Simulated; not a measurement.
# Pr2O4, PBE +U: a self-consistent calculation at fixed positions

Program: an electronic-structure code (development build), plane waves with its own PAW datasets. The cell is a known structure type with other elements put in, at an estimated volume. It was generated, and needn't be a real material.

## Input

Lengths are in Å, energies in eV and positions fractional. Keys for the starting density, mixing and convergence are left out.

```yaml
crystal:
  lattice:
    - [2.66826901, 2.66826901, 0.0]
    - [-2.66826901, 2.66826901, 0.0]
    - [0.0, 0.0, 5.33653801]
  atoms:
    - { symbol: Pr, position: [0.0, 0.0, 0.0], spin: 1.0 }
    - { symbol: Pr, position: [0.5, 0.5, 0.5], spin: 1.0 }
    - { symbol: O, position: [0.5, 0.0, 0.25] }
    - { symbol: O, position: [0.0, 0.5, 0.75] }
    - { symbol: O, position: [0.5, 0.0, 0.75] }
    - { symbol: O, position: [0.0, 0.5, 0.25] }
kpoints:
  mp_grid: { grid: [5, 5, 4], shift: [0.5, 0.5, 0.5] }
magnetization:
  spin_polarized: true
scf:
  occupations: { method: fermi_dirac, width: 0.0259 }
hamiltonian:
  pseudopotentials: { kind: paw }
  xc: pbe
  hubbard:
    projectors: all-electron-ortho-atomic
    sites: [{ species: Pr, l: f, u_eff: 2.33 }]
basis:
  ecutwfc: 420
```

## Result

- Free energy: -16145.8591 eV per cell, -2690.9765 eV per atom (its zero depends on the PAW datasets)
- Energy extrapolated to zero smearing: -16145.8591 eV per cell
- Valence electrons: 50
- k-points at the start of the run: 50 (the crystal's symmetry wasn't imposed)
- Spin: collinear
- Total spin moment of the cell: about 2.0 μB

Electrons near each atom are the smooth valence density's integral over a sphere (radii in Å: Pr 1.40, O 0.95). The spheres may overlap, only waves up to 11 Å⁻¹ are summed, and the values aren't ionic charges. The spin moments are the program's own, from other spheres that don't overlap.

| Atom | Electrons | Spin moment, μB |
|---|---|---|
| Pr 1 | 10.59 | 1.05 |
| Pr 2 | 10.59 | 1.05 |
| O 3 | 5.72 | -0.05 |
| O 4 | 5.72 | -0.05 |
| O 5 | 5.72 | -0.05 |
| O 6 | 5.72 | -0.05 |

Long-wave Fourier components of the smooth valence density, as its integral over the cell times exp(-iG·r), in electrons:

| h k l | d, Å | Re | Im |
|---|---|---|---|
| 0 1 1 | 3.081 | 11.5 | 0.00 |
| 0 1 -1 | 3.081 | 11.5 | 0.00 |
| 1 0 1 | 3.081 | 11.5 | 0.00 |
| 1 0 -1 | 3.081 | 11.5 | 0.00 |
| 1 1 0 | 2.668 | -7.57 | 0.00 |
| 1 -1 0 | 2.668 | -7.57 | 0.00 |
| 0 0 2 | 2.668 | -7.55 | 0.00 |
| 0 2 0 | 1.887 | 14.9 | 0.00 |
| 2 0 0 | 1.887 | 14.9 | 0.00 |
| 1 1 2 | 1.887 | 14.9 | 0.00 |
| 1 1 -2 | 1.887 | 14.9 | 0.00 |
| 1 -1 2 | 1.887 | 14.9 | 0.00 |
| 1 -1 -2 | 1.887 | 14.9 | 0.00 |
| 1 2 0 | 1.688 | -0.04 | 0.00 |

This state isn't known to be the ground state. An open f shell has many self-consistent states, and a run often ends in a higher one.
